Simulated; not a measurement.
# H6BaMg2, r2SCAN: a self-consistent calculation at fixed positions

Program: an electronic-structure code (development build), plane waves with its own PAW datasets. The cell is a known structure type with other elements put in, at an estimated volume. It was generated, and needn't be a real material.

## Input

Lengths are in Å, energies in eV and positions fractional. Keys for the starting density, mixing and convergence are left out.

```yaml
crystal:
  lattice:
    - [0.0, 3.568804, 3.568804]
    - [3.568804, 0.0, 3.568804]
    - [3.568804, 3.568804, 0.0]
  atoms:
    - { symbol: H, position: [0.758, 0.242, 0.242] }
    - { symbol: H, position: [0.242, 0.758, 0.242] }
    - { symbol: H, position: [0.242, 0.758, 0.758] }
    - { symbol: H, position: [0.758, 0.242, 0.758] }
    - { symbol: H, position: [0.242, 0.242, 0.758] }
    - { symbol: H, position: [0.758, 0.758, 0.242] }
    - { symbol: Ba, position: [0.0, 0.0, 0.0] }
    - { symbol: Mg, position: [0.25, 0.25, 0.25] }
    - { symbol: Mg, position: [0.75, 0.75, 0.75] }
kpoints:
  mp_grid: { grid: [5, 5, 5], shift: [0.0, 0.0, 0.0] }
magnetization:
  spin_polarized: false
scf:
  occupations: { method: fermi_dirac, width: 0.0135 }
  lower_state_search: "off"
hamiltonian:
  pseudopotentials: { kind: paw }
  xc: r2scan
basis:
  ecutwfc: 500
```

## Result

- Free energy: -9897.5013 eV per cell, -1099.7224 eV per atom (its zero depends on the PAW datasets)
- Energy extrapolated to zero smearing: -9897.4975 eV per cell
- Valence electrons: 36
- k-points at the start of the run: 10
- Spin: not polarised

Electrons near each atom are the smooth valence density's integral over a sphere (radii in Å: H 0.66, Ba 1.40, Mg 1.40). The spheres may overlap, only waves up to 11 Å⁻¹ are summed, and the values aren't ionic charges.

| Atom | Electrons |
|---|---|
| H 1 | 0.68 |
| H 2 | 0.68 |
| H 3 | 0.68 |
| H 4 | 0.68 |
| H 5 | 0.68 |
| H 6 | 0.68 |
| Ba 7 | 8.51 |
| Mg 8 | 8.86 |
| Mg 9 | 8.86 |

Long-wave Fourier components of the smooth valence density, as its integral over the cell times exp(-iG·r), in electrons:

| h k l | d, Å | Re | Im |
|---|---|---|---|
| 0 0 1 | 4.121 | 5.60 | 0.00 |
| 0 1 0 | 4.121 | 5.60 | 0.00 |
| 1 0 0 | 4.121 | 5.60 | 0.00 |
| 1 1 1 | 4.121 | 5.60 | 0.00 |
| 0 1 1 | 3.569 | -8.92 | 0.00 |
| 1 0 1 | 3.569 | -8.92 | 0.00 |
| 1 1 0 | 3.569 | -8.92 | 0.00 |
| 0 1 -1 | 2.523 | 14.1 | 0.00 |
| 1 0 -1 | 2.523 | 14.1 | 0.00 |
| 1 1 2 | 2.523 | 14.1 | 0.00 |
| 1 2 1 | 2.523 | 14.1 | 0.00 |
| 1 -1 0 | 2.523 | 14.1 | 0.00 |
| 2 1 1 | 2.523 | 14.1 | 0.00 |
| 0 1 2 | 2.152 | 1.31 | 0.00 |

This state isn't known to be the ground state.
